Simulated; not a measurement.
# V4O6, PBE: a self-consistent calculation at fixed positions

Program: an electronic-structure code (development build), plane waves with its own PAW datasets. The cell is strained, with displaced atoms. It was generated, and needn't be a real material.

## Input

Lengths are in Å, energies in eV and positions fractional. Keys for the starting density, mixing and convergence are left out.

```yaml
crystal:
  lattice:
    - [5.49246491, 0.02284338, -0.00120489]
    - [3.26077324, 4.49422088, 0.01679532]
    - [3.24827603, 1.69297305, 4.14079074]
  atoms:
    - { symbol: V, position: [0.11571539, 0.11941795, 0.08682168] }
    - { symbol: V, position: [0.42492131, 0.40085099, 0.38922156] }
    - { symbol: V, position: [0.89733446, 0.88140864, 0.90456274] }
    - { symbol: V, position: [0.59769187, 0.59699788, 0.60180272] }
    - { symbol: O, position: [0.70581466, 0.82173205, 0.23127127] }
    - { symbol: O, position: [0.25184192, 0.726609, 0.77951378] }
    - { symbol: O, position: [0.77235493, 0.25722052, 0.71313139] }
    - { symbol: O, position: [0.29921894, 0.192033, 0.75908111] }
    - { symbol: O, position: [0.74904951, 0.29095092, 0.19220528] }
    - { symbol: O, position: [0.20944082, 0.74787342, 0.28143159] }
kpoints:
  mp_grid: { grid: [4, 4, 4], shift: [0.5, 0.0, 0.0] }
magnetization:
  spin_polarized: false
scf:
  occupations: { method: fermi_dirac, width: 0.0323 }
  lower_state_search: "off"
hamiltonian:
  pseudopotentials: { kind: paw }
  xc: pbe
basis:
  ecutwfc: 420
```

## Result

- Free energy: -15029.3586 eV per cell, -1502.9359 eV per atom (its zero depends on the PAW datasets)
- Energy extrapolated to zero smearing: -15029.3490 eV per cell
- Valence electrons: 88
- k-points at the start of the run: 32
- Spin: not polarised

Electrons near each atom are the smooth valence density's integral over a sphere (radii in Å: V 1.40, O 0.95). The spheres may overlap, only waves up to 11 Å⁻¹ are summed, and the values aren't ionic charges.

| Atom | Electrons |
|---|---|
| V 1 | 17.37 |
| V 2 | 17.44 |
| V 3 | 17.56 |
| V 4 | 17.41 |
| O 5 | 6.56 |
| O 6 | 6.60 |
| O 7 | 6.48 |
| O 8 | 6.61 |
| O 9 | 6.65 |
| O 10 | 6.33 |

Long-wave Fourier components of the smooth valence density, as its integral over the cell times exp(-iG·r), in electrons:

| h k l | d, Å | Re | Im |
|---|---|---|---|
| 1 1 1 | 4.712 | -2.27 | -0.01 |
| 0 1 0 | 4.146 | 0.01 | -0.18 |
| 0 0 1 | 4.135 | 2.59 | 0.23 |
| 1 0 0 | 4.125 | -2.70 | 0.72 |
| 0 1 1 | 3.716 | 19.5 | -0.13 |
| 1 1 0 | 3.684 | 19.8 | -0.18 |
| 1 0 1 | 3.667 | 21.3 | -0.14 |
| 1 2 1 | 2.752 | -34.0 | 1.73 |
| 1 1 2 | 2.738 | -33.4 | -1.59 |
| 2 1 1 | 2.720 | -32.9 | 1.61 |
| 1 0 -1 | 2.499 | 21.1 | -1.09 |
| 1 -1 0 | 2.498 | 19.9 | -2.48 |
| 0 1 -1 | 2.493 | 21.5 | -1.01 |
| 1 2 2 | 2.383 | 0.29 | -0.39 |

This state isn't known to be the ground state.
